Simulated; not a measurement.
# LaGa2Au2, PBE: a self-consistent calculation at fixed positions

Program: an electronic-structure code (development build), plane waves with its own PAW datasets. The cell is a known structure type with other elements put in, then strained and with its atoms displaced. It was generated, and needn't be a real material.

## Input

Lengths are in Å, energies in eV and positions fractional. Keys for the starting density, mixing and convergence are left out.

```yaml
crystal:
  lattice:
    - [0.070812, 4.414951, 0.048842]
    - [4.574069, 0.070812, 0.102759]
    - [2.20184, 2.185559, -5.262933]
  atoms:
    - { symbol: La, position: [0.991451, 0.006815, 0.01819] }
    - { symbol: Ga, position: [0.367582, 0.391255, 0.238092] }
    - { symbol: Ga, position: [0.596859, 0.596766, 0.784993] }
    - { symbol: Au, position: [0.819024, 0.22063, 0.458581] }
    - { symbol: Au, position: [0.289569, 0.745975, 0.439739] }
kpoints:
  mp_grid: { grid: [5, 4, 4], shift: [0.0, 0.0, 0.5] }
magnetization:
  spin_polarized: false
scf:
  occupations: { method: methfessel_paxton, width: 0.1347 }
  lower_state_search: "off"
hamiltonian:
  pseudopotentials: { kind: paw }
  xc: pbe
basis:
  ecutwfc: 420
```

## Result

- Free energy: -40116.9870 eV per cell, -8023.3974 eV per atom (its zero depends on the PAW datasets)
- Energy extrapolated to zero smearing: -40116.9873 eV per cell
- Valence electrons: 75
- k-points at the start of the run: 40
- Spin: not polarised

Electrons near each atom are the smooth valence density's integral over a sphere (radii in Å: La 1.40, Ga 1.40, Au 1.40). The spheres may overlap, only waves up to 11 Å⁻¹ are summed, and the values aren't ionic charges.

| Atom | Electrons |
|---|---|
| La 1 | 8.15 |
| Ga 2 | 12.58 |
| Ga 3 | 11.97 |
| Au 4 | 17.93 |
| Au 5 | 17.94 |

Long-wave Fourier components of the smooth valence density, as its integral over the cell times exp(-iG·r), in electrons:

| h k l | d, Å | Re | Im |
|---|---|---|---|
| 0 0 1 | 5.334 | -19.7 | -11.3 |
| 0 1 0 | 4.269 | -8.34 | -0.67 |
| 0 1 1 | 4.134 | -9.48 | -0.71 |
| 1 0 0 | 4.108 | -7.09 | -2.33 |
| 1 0 1 | 4.048 | -14.3 | -0.90 |
| 1 1 1 | 3.224 | -1.58 | -1.09 |
| 1 -1 0 | 3.126 | 1.04 | 12.2 |
| 0 1 -1 | 2.869 | 8.99 | 1.85 |
| 1 1 0 | 2.818 | 28.5 | -4.60 |
| 1 0 -1 | 2.797 | 12.1 | 2.79 |
| 0 1 2 | 2.748 | 12.7 | -2.60 |
| 1 0 2 | 2.741 | 16.6 | 0.46 |
| 1 -1 1 | 2.716 | 27.6 | -2.72 |
| 1 1 2 | 2.704 | 24.0 | 7.55 |

This state isn't known to be the ground state.
